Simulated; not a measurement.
# F12ZrV2Hf, PBE: a self-consistent calculation at fixed positions

Program: an electronic-structure code (development build), plane waves with its own PAW datasets. The cell is a stack of two films. It was generated, and needn't be a real material.

## Input

Lengths are in Å, energies in eV and positions fractional. Keys for the starting density, mixing and convergence are left out.

```yaml
crystal:
  lattice:
    - [5.691508, -0.00406, 0.015197]
    - [2.84927, -4.944076, 0.017061]
    - [0.027271, -0.019606, 10.193469]
  atoms:
    - { symbol: F, position: [0.377021, 0.431924, 0.415035] }
    - { symbol: F, position: [0.911711, 0.406588, 0.406988] }
    - { symbol: F, position: [0.74871, 0.718711, 0.171927] }
    - { symbol: F, position: [0.215231, 0.738115, 0.185931] }
    - { symbol: F, position: [0.915, 0.896482, 0.399978] }
    - { symbol: F, position: [0.237764, 0.248203, 0.176119] }
    - { symbol: Zr, position: [0.05407, 0.567885, 0.28917] }
    - { symbol: V, position: [0.41685, 0.897433, 0.066822] }
    - { symbol: F, position: [0.326808, 0.238291, 0.550722] }
    - { symbol: F, position: [0.985417, 0.918335, 0.79283] }
    - { symbol: F, position: [0.020636, 0.399821, 0.793137] }
    - { symbol: F, position: [0.330933, 0.756831, 0.542571] }
    - { symbol: F, position: [0.822486, 0.75775, 0.558999] }
    - { symbol: F, position: [0.517706, 0.402699, 0.786783] }
    - { symbol: V, position: [0.165958, 0.580334, 0.674727] }
    - { symbol: Hf, position: [0.837571, 0.26323, 0.903268] }
kpoints:
  mp_grid: { grid: [4, 4, 2], shift: [0.5, 0.0, 0.5] }
magnetization:
  spin_polarized: false
scf:
  occupations: { method: fermi_dirac }
  lower_state_search: "off"
hamiltonian:
  pseudopotentials: { kind: paw }
  xc: pbe
basis:
  ecutwfc: 420
```

## Result

- Free energy: -35430.2162 eV per cell, -2214.3885 eV per atom (its zero depends on the PAW datasets)
- Energy extrapolated to zero smearing: -35429.8493 eV per cell
- Valence electrons: 148
- k-points at the start of the run: 16
- Spin: not polarised

Electrons near each atom are the smooth valence density's integral over a sphere (radii in Å: F 0.96, Zr 1.40, V 1.40, Hf 1.40). The spheres may overlap, only waves up to 11 Å⁻¹ are summed, and the values aren't ionic charges.

| Atom | Electrons |
|---|---|
| F 1 | 6.66 |
| F 2 | 6.71 |
| F 3 | 6.80 |
| F 4 | 6.75 |
| F 5 | 6.68 |
| F 6 | 6.76 |
| Zr 7 | 10.95 |
| V 8 | 11.83 |
| F 9 | 6.51 |
| F 10 | 6.71 |
| F 11 | 6.76 |
| F 12 | 6.51 |
| F 13 | 6.53 |
| F 14 | 6.74 |
| V 15 | 11.96 |
| Hf 16 | 23.99 |

Long-wave Fourier components of the smooth valence density, as its integral over the cell times exp(-iG·r), in electrons:

| h k l | d, Å | Re | Im |
|---|---|---|---|
| 0 0 1 | 10.193 | 0.26 | 5.72 |
| 0 0 2 | 5.097 | -4.47 | 8.84 |
| 0 1 0 | 4.942 | -21.8 | -0.44 |
| 1 1 0 | 4.935 | 1.76 | 5.72 |
| 1 0 0 | 4.929 | 26.9 | -7.91 |
| 0 1 1 | 4.454 | 34.0 | -21.5 |
| 1 1 1 | 4.453 | 11.9 | -7.40 |
| 1 0 1 | 4.442 | -13.0 | 22.4 |
| 0 1 -1 | 4.440 | -5.66 | -12.0 |
| 1 0 -1 | 4.433 | 8.18 | 9.47 |
| 1 1 -1 | 4.431 | 14.4 | -54.4 |
| 1 1 2 | 3.557 | 7.30 | 9.35 |
| 0 1 2 | 3.555 | 52.3 | -14.4 |
| 1 0 2 | 3.548 | -49.4 | 32.1 |

This state isn't known to be the ground state.
